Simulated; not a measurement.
# Hg2P2O7Y2, a composed functional: a self-consistent calculation at fixed positions

Program: an electronic-structure code (development build), plane waves with its own PAW datasets. The cell is a crystal's, with a point defect. It was generated, and needn't be a real material.

## Input

Lengths are in Å, energies in eV and positions fractional. Keys for the starting density, mixing and convergence are left out.

```yaml
crystal:
  lattice:
    - [4.813258, -0.027833, -0.004559]
    - [-0.027833, 4.831379, -0.042886]
    - [-0.007988, -0.075149, 8.54104]
  atoms:
    - { symbol: Hg, position: [0.509647, 0.00547, 0.159955] }
    - { symbol: Hg, position: [0.003472, 0.510039, 0.850329] }
    - { symbol: P, position: [0.00769, 0.5089, 0.257718] }
    - { symbol: P, position: [0.486046, 0.994106, 0.741252] }
    - { symbol: O, position: [0.191313, 0.322309, 0.136763] }
    - { symbol: O, position: [0.320867, 0.8323, 0.866592] }
    - { symbol: O, position: [0.83503, 0.690389, 0.13712] }
    - { symbol: O, position: [0.679847, 0.194492, 0.858976] }
    - { symbol: O, position: [0.700067, 0.802433, 0.621983] }
    - { symbol: O, position: [0.798855, 0.30006, 0.3706] }
    - { symbol: O, position: [0.292768, 0.191861, 0.624581] }
    - { symbol: "Y", position: [0.510347, 0.501481, 0.497787] }
    - { symbol: "Y", position: [0.993443, 0.002286, 0.49702] }
kpoints:
  mp_grid: { grid: [4, 4, 2], shift: [0.5, 0.5, 0.5] }
magnetization:
  spin_polarized: false
scf:
  occupations: { method: fermi_dirac }
  lower_state_search: "off"
hamiltonian:
  pseudopotentials: { kind: paw }
  xc: { exchange: rpw86, correlation: pbe }
basis:
  ecutwfc: 420
```

## Result

- Free energy: -41111.7449 eV per cell, -3162.4419 eV per atom (its zero depends on the PAW datasets)
- Energy extrapolated to zero smearing: -41111.6699 eV per cell
- Valence electrons: 114
- k-points at the start of the run: 16
- Spin: not polarised

Electrons near each atom are the smooth valence density's integral over a sphere (radii in Å: Hg 1.40, P 1.39, O 0.95, Y 1.40). The spheres may overlap, only waves up to 11 Å⁻¹ are summed, and the values aren't ionic charges.

| Atom | Electrons |
|---|---|
| Hg 1 | 18.51 |
| Hg 2 | 18.53 |
| P 3 | 6.96 |
| P 4 | 7.79 |
| O 5 | 5.74 |
| O 6 | 5.82 |
| O 7 | 5.77 |
| O 8 | 5.72 |
| O 9 | 5.93 |
| O 10 | 5.94 |
| O 11 | 5.92 |
| Y 12 | 9.42 |
| Y 13 | 9.46 |

Long-wave Fourier components of the smooth valence density, as its integral over the cell times exp(-iG·r), in electrons:

| h k l | d, Å | Re | Im |
|---|---|---|---|
| 0 0 1 | 8.540 | 4.10 | 2.79 |
| 0 1 0 | 4.831 | 2.08 | -4.39 |
| 1 0 0 | 4.813 | -1.23 | 5.57 |
| 0 0 2 | 4.270 | -5.59 | -3.92 |
| 0 1 -1 | 4.237 | 1.95 | 13.7 |
| 1 0 -1 | 4.197 | -2.41 | -14.3 |
| 1 0 1 | 4.189 | 6.18 | 5.92 |
| 0 1 1 | 4.173 | -6.11 | -6.57 |
| 1 -1 0 | 3.429 | -20.2 | -1.38 |
| 1 1 0 | 3.390 | -28.2 | -0.30 |
| 0 1 -2 | 3.228 | -4.98 | 22.3 |
| 1 0 -2 | 3.197 | 5.10 | -20.7 |
| 1 -1 1 | 3.195 | -28.5 | -3.27 |
| 1 0 2 | 3.191 | -2.39 | 21.0 |

This state isn't known to be the ground state.
